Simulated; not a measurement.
# La4Ni4O12, PBE +U: a self-consistent calculation at fixed positions

Program: an electronic-structure code (development build), plane waves with its own PAW datasets. The cell matches entry 1000310 of the Crystallography Open Database, at 1.007 times its volume per atom.

## Input

Lengths are in Å, energies in eV and positions fractional. Keys for the starting density, mixing and convergence are left out.

```yaml
crystal:
  lattice:
    - [0.0, 3.15845595, 8.78549125]
    - [5.4705951, 0.0, 0.0]
    - [0.0, -3.15844592, 4.39274562]
  atoms:
    - { symbol: La, position: [0.25, 0.0, 0.25], spin: 0.0 }
    - { symbol: La, position: [0.75, 0.5, 0.25], spin: 0.0 }
    - { symbol: La, position: [0.25, 0.5, 0.75], spin: 0.0 }
    - { symbol: La, position: [0.75, 0.0, 0.75], spin: 0.0 }
    - { symbol: Ni, position: [0.0, 0.0, 0.0], spin: 2.0 }
    - { symbol: Ni, position: [0.5, 0.5, 0.0], spin: 2.0 }
    - { symbol: Ni, position: [0.0, 0.5, 0.5], spin: 2.0 }
    - { symbol: Ni, position: [0.5, 0.0, 0.5], spin: 2.0 }
    - { symbol: O, position: [0.25, 0.5456, 0.25], spin: 0.0 }
    - { symbol: O, position: [0.75, 0.0456, 0.25], spin: 0.0 }
    - { symbol: O, position: [0.0228, 0.2272, 0.7044], spin: 0.0 }
    - { symbol: O, position: [0.5228, 0.7272, 0.7044], spin: 0.0 }
    - { symbol: O, position: [0.4772, 0.2272, 0.7956], spin: 0.0 }
    - { symbol: O, position: [0.9772, 0.7272, 0.7956], spin: 0.0 }
    - { symbol: O, position: [0.25, 0.9544, 0.75], spin: 0.0 }
    - { symbol: O, position: [0.75, 0.4544, 0.75], spin: 0.0 }
    - { symbol: O, position: [0.4772, 0.2728, 0.2956], spin: 0.0 }
    - { symbol: O, position: [0.9772, 0.7728, 0.2956], spin: 0.0 }
    - { symbol: O, position: [0.0228, 0.2728, 0.2044], spin: 0.0 }
    - { symbol: O, position: [0.5228, 0.7728, 0.2044], spin: 0.0 }
kpoints:
  mp_grid: { grid: [3, 4, 4], shift: [0.5, 0.5, 0.5] }
magnetization:
  spin_polarized: true
scf:
  occupations: { method: cold, width: 0.0422 }
hamiltonian:
  pseudopotentials: { kind: paw }
  xc: pbe
  hubbard:
    projectors: all-electron-ortho-atomic
    sites: [{ species: Ni, l: d, u_eff: 3.22 }]
basis:
  ecutwfc: 420
```

## Result

- Free energy: -55176.1991 eV per cell, -2758.8100 eV per atom (its zero depends on the PAW datasets)
- Energy extrapolated to zero smearing: -55176.1986 eV per cell
- Valence electrons: 188
- k-points at the start of the run: 12
- Spin: collinear
- Total spin moment of the cell: about 4.0 μB

Electrons near each atom are the smooth valence density's integral over a sphere (radii in Å: La 1.40, Ni 1.38, O 0.95). The spheres may overlap, only waves up to 11 Å⁻¹ are summed, and the values aren't ionic charges. The spin moments are the program's own, from other spheres that don't overlap.

| Atom | Electrons | Spin moment, μB |
|---|---|---|
| La 1 | 8.14 | 0.00 |
| La 2 | 8.14 | 0.00 |
| La 3 | 8.14 | 0.00 |
| La 4 | 8.14 | 0.00 |
| Ni 5 | 18.51 | 1.06 |
| Ni 6 | 18.51 | 1.06 |
| Ni 7 | 18.51 | 1.06 |
| Ni 8 | 18.51 | 1.06 |
| O 9 | 5.67 | -0.03 |
| O 10 | 5.67 | -0.03 |
| O 11 | 5.67 | -0.04 |
| O 12 | 5.67 | -0.04 |
| O 13 | 5.67 | -0.04 |
| O 14 | 5.67 | -0.04 |
| O 15 | 5.67 | -0.03 |
| O 16 | 5.67 | -0.03 |
| O 17 | 5.67 | -0.04 |
| O 18 | 5.67 | -0.04 |
| O 19 | 5.67 | -0.04 |
| O 20 | 5.67 | -0.04 |

Long-wave Fourier components of the smooth valence density, as its integral over the cell times exp(-iG·r), in electrons:

| h k l | d, Å | Re | Im |
|---|---|---|---|
| 2 0 0 | 3.847 | 55.0 | 0.00 |
| 1 1 1 | 3.847 | 55.0 | 0.00 |
| 1 -1 1 | 3.847 | 55.0 | 0.00 |
| 0 2 0 | 2.735 | 46.6 | 0.00 |
| 1 1 -1 | 2.735 | 46.6 | 0.00 |
| 1 -1 -1 | 2.735 | 46.6 | 0.00 |
| 3 1 1 | 2.705 | 48.8 | 0.00 |
| 3 -1 1 | 2.705 | 48.8 | 0.00 |
| 2 0 2 | 2.705 | 48.8 | 0.00 |
| 3 1 0 | 2.322 | -16.2 | 0.00 |
| 3 -1 0 | 2.322 | 16.2 | 0.00 |
| 2 2 1 | 2.322 | 16.2 | 0.00 |
| 2 -2 1 | 2.322 | -16.2 | 0.00 |
| 1 1 2 | 2.322 | -16.2 | 0.00 |

This state isn't known to be the ground state.
